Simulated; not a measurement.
# Fe2Sb4, a composed functional: a self-consistent calculation at fixed positions

Program: an electronic-structure code (development build), plane waves with its own PAW datasets. The cell is a known structure type with other elements put in, then strained and with its atoms displaced. It was generated, and needn't be a real material.

## Input

Lengths are in Å, energies in eV and positions fractional. Keys for the starting density, mixing and convergence are left out.

```yaml
crystal:
  lattice:
    - [5.96223, -0.066414, 0.057538]
    - [-0.074756, 6.582578, 0.043546]
    - [0.031097, 0.020909, 3.210012]
  atoms:
    - { symbol: Fe, position: [0.988105, 0.004075, 0.994736] }
    - { symbol: Fe, position: [0.506441, 0.513481, 0.495558] }
    - { symbol: Sb, position: [0.171199, 0.350698, 0.980566] }
    - { symbol: Sb, position: [0.814287, 0.628953, 0.964733] }
    - { symbol: Sb, position: [0.679372, 0.139298, 0.477021] }
    - { symbol: Sb, position: [0.330614, 0.854916, 0.514946] }
kpoints:
  mp_grid: { grid: [3, 3, 6], shift: [0.5, 0.0, 0.5] }
magnetization:
  spin_polarized: false
scf:
  occupations: { method: fermi_dirac }
  lower_state_search: "off"
hamiltonian:
  pseudopotentials: { kind: paw }
  xc: { exchange: rpbe, correlation: pbe }
basis:
  ecutwfc: 420
```

## Result

- Free energy: -34942.7107 eV per cell, -5823.7851 eV per atom (its zero depends on the PAW datasets)
- Energy extrapolated to zero smearing: -34942.6561 eV per cell
- Valence electrons: 92
- k-points at the start of the run: 27
- Spin: not polarised

Electrons near each atom are the smooth valence density's integral over a sphere (radii in Å: Fe 1.40, Sb 1.40). The spheres may overlap, only waves up to 11 Å⁻¹ are summed, and the values aren't ionic charges.

| Atom | Electrons |
|---|---|
| Fe 1 | 15.74 |
| Fe 2 | 15.83 |
| Sb 3 | 13.14 |
| Sb 4 | 13.21 |
| Sb 5 | 13.18 |
| Sb 6 | 13.15 |

Long-wave Fourier components of the smooth valence density, as its integral over the cell times exp(-iG·r), in electrons:

| h k l | d, Å | Re | Im |
|---|---|---|---|
| 0 1 0 | 6.581 | -0.31 | 0.11 |
| 1 0 0 | 5.960 | -0.62 | 2.58 |
| 1 -1 0 | 4.468 | 14.2 | 2.92 |
| 1 1 0 | 4.369 | 14.3 | -3.56 |
| 0 2 0 | 3.290 | 16.5 | -3.30 |
| 0 0 1 | 3.209 | -0.17 | 2.80 |
| 2 0 0 | 2.980 | 1.53 | 0.41 |
| 1 -2 0 | 2.909 | -29.7 | 2.24 |
| 0 1 1 | 2.900 | -1.19 | -3.86 |
| 0 1 -1 | 2.869 | 2.98 | -0.75 |
| 1 2 0 | 2.853 | 30.0 | 5.03 |
| 1 0 1 | 2.849 | 38.3 | 2.42 |
| 1 0 -1 | 2.803 | 35.9 | -1.63 |
| 2 -1 0 | 2.738 | 20.6 | 1.98 |

This state isn't known to be the ground state.
